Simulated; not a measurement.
# La2Ni2O6, a composed functional: a self-consistent calculation at fixed positions

Program: an electronic-structure code (development build), plane waves with its own PAW datasets. The cell matches entry 1000310 of the Crystallography Open Database, at 1.044 times its volume per atom.

## Input

Lengths are in Å, energies in eV and positions fractional. Keys for the starting density, mixing and convergence are left out.

```yaml
crystal:
  lattice:
    - [2.76808104, 1.59815557, 4.4453942]
    - [-2.76808104, 1.59815557, 4.4453942]
    - [0.0, -3.19630099, 4.4453942]
  atoms:
    - { symbol: La, position: [0.25, 0.25, 0.25] }
    - { symbol: La, position: [0.75, 0.75, 0.75] }
    - { symbol: Ni, position: [0.0, 0.0, 0.0], spin: 2.0 }
    - { symbol: Ni, position: [0.5, 0.5, 0.5], spin: 2.0 }
    - { symbol: O, position: [0.7956, 0.7044, 0.25] }
    - { symbol: O, position: [0.25, 0.7956, 0.7044] }
    - { symbol: O, position: [0.7044, 0.25, 0.7956] }
    - { symbol: O, position: [0.2044, 0.2956, 0.75] }
    - { symbol: O, position: [0.75, 0.2044, 0.2956] }
    - { symbol: O, position: [0.2956, 0.75, 0.2044] }
kpoints:
  mp_grid: { grid: [4, 4, 4], shift: [0.5, 0.5, 0.5] }
magnetization:
  spin_polarized: true
scf:
  occupations: { method: fermi_dirac }
hamiltonian:
  pseudopotentials: { kind: paw }
  xc: { exchange: r2scan, correlation: pbesol }
basis:
  ecutwfc: 500
```

## Result

- Free energy: -27678.6136 eV per cell, -2767.8614 eV per atom (its zero depends on the PAW datasets)
- Energy extrapolated to zero smearing: -27678.5925 eV per cell
- Valence electrons: 94
- k-points at the start of the run: 10
- Spin: collinear
- Total spin moment of the cell: about 2.0 μB

Electrons near each atom are the smooth valence density's integral over a sphere (radii in Å: La 1.40, Ni 1.38, O 0.95). The spheres may overlap, only waves up to 11 Å⁻¹ are summed, and the values aren't ionic charges. The spin moments are the program's own, from other spheres that don't overlap.

| Atom | Electrons | Spin moment, μB |
|---|---|---|
| La 1 | 8.06 | 0.00 |
| La 2 | 8.06 | 0.00 |
| Ni 3 | 18.27 | 1.04 |
| Ni 4 | 18.27 | 1.04 |
| O 5 | 5.72 | -0.03 |
| O 6 | 5.72 | -0.03 |
| O 7 | 5.72 | -0.03 |
| O 8 | 5.72 | -0.03 |
| O 9 | 5.72 | -0.03 |
| O 10 | 5.72 | -0.03 |

Long-wave Fourier components of the smooth valence density, as its integral over the cell times exp(-iG·r), in electrons:

| h k l | d, Å | Re | Im |
|---|---|---|---|
| 0 1 1 | 3.893 | 27.6 | 0.00 |
| 1 0 1 | 3.893 | 27.6 | 0.00 |
| 1 1 0 | 3.893 | 27.6 | 0.00 |
| 1 -1 0 | 2.768 | 23.3 | 0.00 |
| 0 1 -1 | 2.768 | 23.3 | 0.00 |
| 1 0 -1 | 2.768 | 23.3 | 0.00 |
| 1 1 2 | 2.737 | 24.5 | 0.00 |
| 2 1 1 | 2.737 | 24.5 | 0.00 |
| 1 2 1 | 2.737 | 24.5 | 0.00 |
| 2 0 1 | 2.350 | 8.26 | 0.00 |
| 2 1 0 | 2.350 | -8.26 | 0.00 |
| 0 1 2 | 2.350 | 8.26 | 0.00 |
| 0 2 1 | 2.350 | -8.26 | 0.00 |
| 1 0 2 | 2.350 | -8.26 | 0.00 |

This state isn't known to be the ground state.
